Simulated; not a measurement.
# K2CdSe2O6, a composed functional: a self-consistent calculation at fixed positions

Program: an electronic-structure code (development build), plane waves with its own PAW datasets. The cell is strained, with displaced atoms. It was generated, and needn't be a real material.

## Input

Lengths are in Å, energies in eV and positions fractional. Keys for the starting density, mixing and convergence are left out.

```yaml
crystal:
  lattice:
    - [5.777634, -0.035125, -0.019941]
    - [-2.919236, 4.924665, 0.002052]
    - [-0.001827, -3.281534, 6.355904]
  atoms:
    - { symbol: K, position: [0.806899, 0.609263, 0.410372] }
    - { symbol: K, position: [0.196609, 0.391668, 0.585782] }
    - { symbol: Cd, position: [0.005816, 0.008591, 0.999878] }
    - { symbol: Se, position: [0.623677, 0.249727, 0.872568] }
    - { symbol: Se, position: [0.374327, 0.756369, 0.132196] }
    - { symbol: O, position: [0.737764, 0.010427, 0.756947] }
    - { symbol: O, position: [0.737937, 0.479976, 0.759863] }
    - { symbol: O, position: [0.282195, 0.022706, 0.757738] }
    - { symbol: O, position: [0.26034, 0.979841, 0.239676] }
    - { symbol: O, position: [0.725562, 0.979401, 0.242247] }
    - { symbol: O, position: [0.255615, 0.516625, 0.239147] }
kpoints:
  mp_grid: { grid: [4, 4, 3], shift: [0.0, 0.0, 0.0] }
magnetization:
  spin_polarized: false
scf:
  occupations: { method: methfessel_paxton, width: 0.1629 }
  lower_state_search: "off"
hamiltonian:
  pseudopotentials: { kind: paw }
  xc: { exchange: { rpw86: 0.46, rpbe: 0.54 }, correlation: lyp }
basis:
  ecutwfc: 420
```

## Result

- Free energy: -25781.1665 eV per cell, -2343.7424 eV per atom (its zero depends on the PAW datasets)
- Energy extrapolated to zero smearing: -25781.1665 eV per cell
- Valence electrons: 106
- k-points at the start of the run: 26
- Spin: not polarised

Electrons near each atom are the smooth valence density's integral over a sphere (radii in Å: K 1.40, Cd 1.40, Se 1.40, O 0.95). The spheres may overlap, only waves up to 11 Å⁻¹ are summed, and the values aren't ionic charges.

| Atom | Electrons |
|---|---|
| K 1 | 7.83 |
| K 2 | 7.83 |
| Cd 3 | 18.61 |
| Se 4 | 16.97 |
| Se 5 | 17.07 |
| O 6 | 5.72 |
| O 7 | 5.79 |
| O 8 | 5.79 |
| O 9 | 5.80 |
| O 10 | 5.75 |
| O 11 | 5.80 |

Long-wave Fourier components of the smooth valence density, as its integral over the cell times exp(-iG·r), in electrons:

| h k l | d, Å | Re | Im |
|---|---|---|---|
| 0 0 1 | 6.351 | 26.3 | -0.41 |
| 1 -1 0 | 4.846 | -0.66 | -0.14 |
| 1 0 0 | 4.784 | -0.63 | -0.72 |
| 0 1 -1 | 4.755 | -0.97 | -0.91 |
| 1 -1 1 | 4.423 | 16.9 | 0.35 |
| 1 0 -1 | 4.407 | 17.2 | 0.04 |
| 0 1 0 | 4.356 | 17.0 | -0.70 |
| 1 -1 -1 | 3.458 | -15.8 | -0.95 |
| 0 1 -2 | 3.423 | -15.8 | -1.10 |
| 1 0 1 | 3.420 | -15.9 | -0.94 |
| 0 0 2 | 3.175 | -10.1 | -0.08 |
| 1 0 -2 | 3.031 | 43.4 | -0.33 |
| 1 -1 2 | 3.026 | 42.5 | 0.36 |
| 0 1 1 | 3.005 | 42.4 | -1.08 |

This state isn't known to be the ground state.
